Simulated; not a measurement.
# Na2As4In2Rb4, a composed functional: a self-consistent calculation at fixed positions

Program: an electronic-structure code (development build), plane waves with its own PAW datasets. The cell is a known structure type with other elements put in, at an estimated volume, with no exact symmetry. It was generated, and needn't be a real material.

## Input

Lengths are in Å, energies in eV and positions fractional. Keys for the starting density, mixing and convergence are left out.

```yaml
crystal:
  lattice:
    - [0.01913592, -0.01956608, 6.87981778]
    - [6.74926199, -0.00804301, 0.01910214]
    - [3.35598287, 7.65247186, -3.45240853]
  atoms:
    - { symbol: Na, position: [0.19079, 0.065908, 0.947404] }
    - { symbol: Na, position: [0.735997, 0.028701, 0.987254] }
    - { symbol: As, position: [0.587231, 0.579222, 0.241762] }
    - { symbol: As, position: [0.372244, 0.39777, 0.776957] }
    - { symbol: As, position: [0.889142, 0.819644, 0.772231] }
    - { symbol: As, position: [0.058271, 0.170937, 0.173952] }
    - { symbol: In, position: [0.760368, 0.471276, 0.024047] }
    - { symbol: In, position: [0.227748, 0.516462, 0.047055] }
    - { symbol: Rb, position: [0.8262, 0.395189, 0.634937] }
    - { symbol: Rb, position: [0.17885, 0.517627, 0.411082] }
    - { symbol: Rb, position: [0.626429, 0.0872, 0.348395] }
    - { symbol: Rb, position: [0.325131, 0.933083, 0.647216] }
kpoints:
  mp_grid: { grid: [3, 3, 3], shift: [0.0, 0.0, 0.5] }
magnetization:
  spin_polarized: false
scf:
  occupations: { method: gaussian, width: 0.0106 }
  lower_state_search: "off"
hamiltonian:
  pseudopotentials: { kind: paw }
  xc: { exchange: slater, correlation: pbe }
basis:
  ecutwfc: 420
```

## Result

- Free energy: -45177.9880 eV per cell, -3764.8323 eV per atom (its zero depends on the PAW datasets)
- Energy extrapolated to zero smearing: -45177.9880 eV per cell
- Valence electrons: 140
- k-points at the start of the run: 14
- Spin: not polarised

Electrons near each atom are the smooth valence density's integral over a sphere (radii in Å: Na 1.40, As 1.40, In 1.40, Rb 1.40). The spheres may overlap, only waves up to 11 Å⁻¹ are summed, and the values aren't ionic charges.

| Atom | Electrons |
|---|---|
| Na 1 | 8.37 |
| Na 2 | 8.36 |
| As 3 | 13.97 |
| As 4 | 13.94 |
| As 5 | 13.88 |
| As 6 | 14.12 |
| In 7 | 11.46 |
| In 8 | 11.48 |
| Rb 9 | 7.49 |
| Rb 10 | 7.50 |
| Rb 11 | 7.49 |
| Rb 12 | 7.46 |

Long-wave Fourier components of the smooth valence density, as its integral over the cell times exp(-iG·r), in electrons:

| h k l | d, Å | Re | Im |
|---|---|---|---|
| 0 0 1 | 7.647 | 30.0 | 1.19 |
| 1 0 -1 | 6.287 | 4.32 | -2.85 |
| 1 0 0 | 6.261 | 4.63 | 0.39 |
| 0 1 0 | 6.180 | -17.4 | -11.3 |
| 0 1 1 | 6.169 | -11.5 | 1.18 |
| 1 1 0 | 4.831 | 4.86 | 0.96 |
| 1 -1 -1 | 4.804 | -1.54 | 0.24 |
| 1 0 -2 | 4.107 | 9.26 | 6.62 |
| 1 1 -1 | 4.095 | 28.8 | 3.57 |
| 1 0 1 | 4.085 | 12.8 | 4.20 |
| 1 1 1 | 4.074 | -21.2 | -9.34 |
| 0 1 -1 | 4.072 | 6.32 | -14.7 |
| 1 -1 -2 | 4.072 | -38.2 | -0.73 |
| 1 -1 0 | 4.064 | 24.5 | 6.19 |

This state isn't known to be the ground state.
